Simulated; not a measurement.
# ErSb3, r2SCAN +U: a self-consistent calculation at fixed positions

Program: an electronic-structure code (development build), plane waves with its own PAW datasets. The cell is a known structure type with other elements put in, at an estimated volume. It was generated, and needn't be a real material.

## Input

Lengths are in Å, energies in eV and positions fractional. Keys for the starting density, mixing and convergence are left out.

```yaml
crystal:
  lattice:
    - [4.697468, 0.0, 0.0]
    - [0.0, 4.697468, 0.0]
    - [0.0, 0.0, 4.697468]
  atoms:
    - { symbol: Er, position: [0.0, 0.0, 0.0] }
    - { symbol: Sb, position: [0.0, 0.5, 0.5] }
    - { symbol: Sb, position: [0.5, 0.0, 0.5] }
    - { symbol: Sb, position: [0.5, 0.5, 0.0] }
kpoints:
  mp_grid: { grid: [4, 4, 4], shift: [0.0, 0.0, 0.0] }
magnetization:
  spin_polarized: false
scf:
  occupations: { method: fermi_dirac }
hamiltonian:
  pseudopotentials: { kind: paw }
  xc: r2scan
  hubbard:
    projectors: all-electron-ortho-atomic
    sites: [{ species: Er, l: f, u_eff: 6.82 }]
basis:
  ecutwfc: 500
```

## Result

- Free energy: -31594.8883 eV per cell, -7898.7221 eV per atom (its zero depends on the PAW datasets)
- Energy extrapolated to zero smearing: -31594.8656 eV per cell
- Valence electrons: 67
- k-points at the start of the run: 36 (the crystal's symmetry wasn't imposed)
- Spin: not polarised

Electrons near each atom are the smooth valence density's integral over a sphere (radii in Å: Er 1.40, Sb 1.40). The spheres may overlap, only waves up to 11 Å⁻¹ are summed, and the values aren't ionic charges.

| Atom | Electrons |
|---|---|
| Er 1 | 20.06 |
| Sb 2 | 13.06 |
| Sb 3 | 13.06 |
| Sb 4 | 13.06 |

Eigenvalues of the Hubbard occupation matrices (for one spin):

- Er 1 4f: 0.00 0.99 0.99 1.00 1.00 1.00 1.00

Long-wave Fourier components of the smooth valence density, as its integral over the cell times exp(-iG·r), in electrons:

| h k l | d, Å | Re | Im |
|---|---|---|---|
| 0 0 1 | 4.697 | 6.37 | 0.00 |
| 0 1 0 | 4.697 | 6.37 | 0.00 |
| 1 0 0 | 4.697 | 6.37 | 0.00 |
| 0 1 1 | 3.322 | 5.87 | 0.00 |
| 0 1 -1 | 3.322 | 5.87 | 0.00 |
| 1 0 1 | 3.322 | 5.86 | 0.00 |
| 1 0 -1 | 3.322 | 5.86 | 0.00 |
| 1 1 0 | 3.322 | 5.86 | 0.00 |
| 1 -1 0 | 3.322 | 5.86 | 0.00 |
| 1 1 1 | 2.712 | 38.0 | 0.00 |
| 1 1 -1 | 2.712 | 38.0 | 0.00 |
| 1 -1 1 | 2.712 | 38.0 | 0.00 |
| 1 -1 -1 | 2.712 | 38.0 | 0.00 |
| 0 0 2 | 2.349 | 33.2 | 0.00 |

This state isn't known to be the ground state.
